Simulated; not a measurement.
# Mo2Al2Si2, BLYP: a self-consistent calculation at fixed positions

Program: an electronic-structure code (development build), plane waves with its own PAW datasets. The cell is a known structure type with other elements put in, then strained and with its atoms displaced. It was generated, and needn't be a real material.

## Input

Lengths are in Å, energies in eV and positions fractional. Keys for the starting density, mixing and convergence are left out.

```yaml
crystal:
  lattice:
    - [3.49828, 0.012316, -0.01909]
    - [1.722329, -7.536045, 0.020667]
    - [0.018436, 0.013403, -3.267596]
  atoms:
    - { symbol: Mo, position: [0.07148, 0.848973, 0.746752] }
    - { symbol: Mo, position: [0.940287, 0.180947, 0.248688] }
    - { symbol: Al, position: [0.315216, 0.369483, 0.742746] }
    - { symbol: Al, position: [0.663606, 0.630073, 0.299095] }
    - { symbol: Si, position: [0.452254, 0.071847, 0.793737] }
    - { symbol: Si, position: [0.510911, 0.921359, 0.29084] }
kpoints:
  mp_grid: { grid: [5, 3, 6], shift: [0.5, 0.0, 0.0] }
magnetization:
  spin_polarized: false
scf:
  occupations: { method: fermi_dirac }
  lower_state_search: "off"
hamiltonian:
  pseudopotentials: { kind: paw }
  xc: blyp
basis:
  ecutwfc: 420
```

## Result

- Free energy: -12293.3505 eV per cell, -2048.8917 eV per atom (its zero depends on the PAW datasets)
- Energy extrapolated to zero smearing: -12293.2943 eV per cell
- Valence electrons: 42
- k-points at the start of the run: 46
- Spin: not polarised

Electrons near each atom are the smooth valence density's integral over a sphere (radii in Å: Mo 1.40, Al 1.40, Si 1.40). The spheres may overlap, only waves up to 11 Å⁻¹ are summed, and the values aren't ionic charges.

| Atom | Electrons |
|---|---|
| Mo 1 | 13.25 |
| Mo 2 | 13.06 |
| Al 3 | 2.29 |
| Al 4 | 2.23 |
| Si 5 | 5.17 |
| Si 6 | 5.17 |

Long-wave Fourier components of the smooth valence density, as its integral over the cell times exp(-iG·r), in electrons:

| h k l | d, Å | Re | Im |
|---|---|---|---|
| 0 1 0 | 7.542 | 15.4 | -1.07 |
| 0 2 0 | 3.771 | -7.15 | 1.91 |
| 1 0 0 | 3.413 | 12.3 | -1.08 |
| 1 1 0 | 3.402 | 10.5 | -2.37 |
| 0 0 1 | 3.267 | -0.38 | 0.07 |
| 0 1 -1 | 3.007 | 11.7 | -1.95 |
| 0 1 1 | 2.989 | -11.5 | 0.67 |
| 1 -1 0 | 2.881 | 0.91 | -0.01 |
| 1 2 0 | 2.862 | -2.23 | 0.16 |
| 0 3 0 | 2.514 | -11.6 | 3.57 |
| 0 2 -1 | 2.479 | 9.96 | -2.50 |
| 0 2 1 | 2.460 | -9.77 | 1.62 |
| 1 0 1 | 2.375 | 4.88 | -0.14 |
| 1 1 1 | 2.367 | -7.24 | 0.87 |

This state isn't known to be the ground state.
